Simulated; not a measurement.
# PbLi2Ca, PBE: a self-consistent calculation at fixed positions

Program: an electronic-structure code (development build), plane waves with its own PAW datasets. The cell is a known structure type with other elements put in, at an estimated volume. It was generated, and needn't be a real material.

## Input

Lengths are in Å, energies in eV and positions fractional. Keys for the starting density, mixing and convergence are left out.

```yaml
crystal:
  lattice:
    - [0.0, 3.383785, 3.383785]
    - [3.383785, 0.0, 3.383785]
    - [3.383785, 3.383785, 0.0]
  atoms:
    - { symbol: Pb, position: [0.0, 0.0, 0.0] }
    - { symbol: Li, position: [0.25, 0.25, 0.25] }
    - { symbol: Li, position: [0.5, 0.5, 0.5] }
    - { symbol: Ca, position: [0.75, 0.75, 0.75] }
kpoints:
  mp_grid: { grid: [5, 5, 5], shift: [0.0, 0.0, 0.0] }
magnetization:
  spin_polarized: false
scf:
  occupations: { method: fermi_dirac, width: 0.0402 }
  lower_state_search: "off"
hamiltonian:
  pseudopotentials: { kind: paw }
  xc: pbe
basis:
  ecutwfc: 420
```

## Result

- Free energy: -14133.5898 eV per cell, -3533.3974 eV per atom (its zero depends on the PAW datasets)
- Energy extrapolated to zero smearing: -14133.5892 eV per cell
- Valence electrons: 30
- k-points at the start of the run: 10
- Spin: not polarised

Electrons near each atom are the smooth valence density's integral over a sphere (radii in Å: Pb 1.40, Li 1.40, Ca 1.40). The spheres may overlap, only waves up to 11 Å⁻¹ are summed, and the values aren't ionic charges.

| Atom | Electrons |
|---|---|
| Pb 1 | 12.31 |
| Li 2 | 2.78 |
| Li 3 | 2.62 |
| Ca 4 | 8.66 |

Long-wave Fourier components of the smooth valence density, as the integral over the cell of the density times exp(-iG·r), in electrons:

| h k l | d, Å | Re | Im |
|---|---|---|---|
| 0 0 1 | 3.907 | 7.45 | 4.62 |
| 0 1 0 | 3.907 | 7.45 | 4.62 |
| 1 0 0 | 3.907 | 7.45 | 4.62 |
| 1 1 1 | 3.907 | 7.45 | -4.62 |
| 0 1 1 | 3.384 | 2.23 | 0.00 |
| 1 0 1 | 3.384 | 2.23 | 0.00 |
| 1 1 0 | 3.384 | 2.23 | 0.00 |
| 0 1 -1 | 2.393 | 13.4 | 0.00 |
| 1 0 -1 | 2.393 | 13.4 | 0.00 |
| 1 1 2 | 2.393 | 13.4 | 0.00 |
| 1 2 1 | 2.393 | 13.4 | 0.00 |
| 1 -1 0 | 2.393 | 13.4 | 0.00 |
| 2 1 1 | 2.393 | 13.4 | 0.00 |
| 0 1 2 | 2.041 | 2.80 | -2.24 |

This state isn't known to be the ground state.
